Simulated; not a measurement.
# Cl2N2Ti2, PBE: a self-consistent calculation at fixed positions

Program: an electronic-structure code (development build), plane waves with its own PAW datasets. The cell is strained, with displaced atoms. It was generated, and needn't be a real material.

## Input

Lengths are in Å, energies in eV and positions fractional. Keys for the starting density, mixing and convergence are left out.

```yaml
crystal:
  lattice:
    - [3.885314, -0.025305, -0.056115]
    - [-0.02094, 3.108891, -0.07353]
    - [-0.111218, -0.176105, 7.737604]
  atoms:
    - { symbol: Cl, position: [0.988041, 0.998229, 0.327142] }
    - { symbol: Cl, position: [0.514328, 0.518924, 0.66395] }
    - { symbol: "N", position: [0.994217, 0.980647, 0.949473] }
    - { symbol: "N", position: [0.498173, 0.496819, 0.051647] }
    - { symbol: Ti, position: [0.007664, 0.471864, 0.099697] }
    - { symbol: Ti, position: [0.498017, 0.00455, 0.904493] }
kpoints:
  mp_grid: { grid: [5, 6, 3], shift: [0.0, 0.5, 0.0] }
magnetization:
  spin_polarized: false
scf:
  occupations: { method: fermi_dirac }
  lower_state_search: "off"
hamiltonian:
  pseudopotentials: { kind: paw }
  xc: pbe
basis:
  ecutwfc: 420
```

## Result

- Free energy: -7935.0460 eV per cell, -1322.5077 eV per atom (its zero depends on the PAW datasets)
- Energy extrapolated to zero smearing: -7935.0459 eV per cell
- Valence electrons: 48
- k-points at the start of the run: 45
- Spin: not polarised

Electrons near each atom are the smooth valence density's integral over a sphere (radii in Å: Cl 1.28, N 1.02, Ti 1.40). The spheres may overlap, only waves up to 11 Å⁻¹ are summed, and the values aren't ionic charges.

| Atom | Electrons |
|---|---|
| Cl 1 | 6.30 |
| Cl 2 | 6.26 |
| N 3 | 5.11 |
| N 4 | 5.12 |
| Ti 5 | 12.02 |
| Ti 6 | 11.99 |

Long-wave Fourier components of the smooth valence density, as its integral over the cell times exp(-iG·r), in electrons:

| h k l | d, Å | Re | Im |
|---|---|---|---|
| 0 0 1 | 7.729 | 20.6 | -0.42 |
| 1 0 0 | 3.884 | 0.00 | 0.36 |
| 0 0 2 | 3.864 | 7.47 | -0.50 |
| 1 0 -1 | 3.512 | 0.36 | 13.5 |
| 1 0 1 | 3.430 | -0.19 | -14.5 |
| 0 1 0 | 3.106 | 0.11 | -0.68 |
| 0 1 -1 | 2.930 | 1.43 | -5.34 |
| 0 1 1 | 2.837 | -0.74 | 3.17 |
| 1 0 -2 | 2.780 | -0.34 | 3.31 |
| 1 0 2 | 2.700 | -0.87 | -4.08 |
| 0 0 3 | 2.576 | 5.66 | 0.56 |
| 0 1 -2 | 2.478 | 0.96 | -19.5 |
| 1 -1 0 | 2.443 | -1.31 | 1.08 |
| 1 1 0 | 2.409 | -1.58 | -0.43 |

This state isn't known to be the ground state.
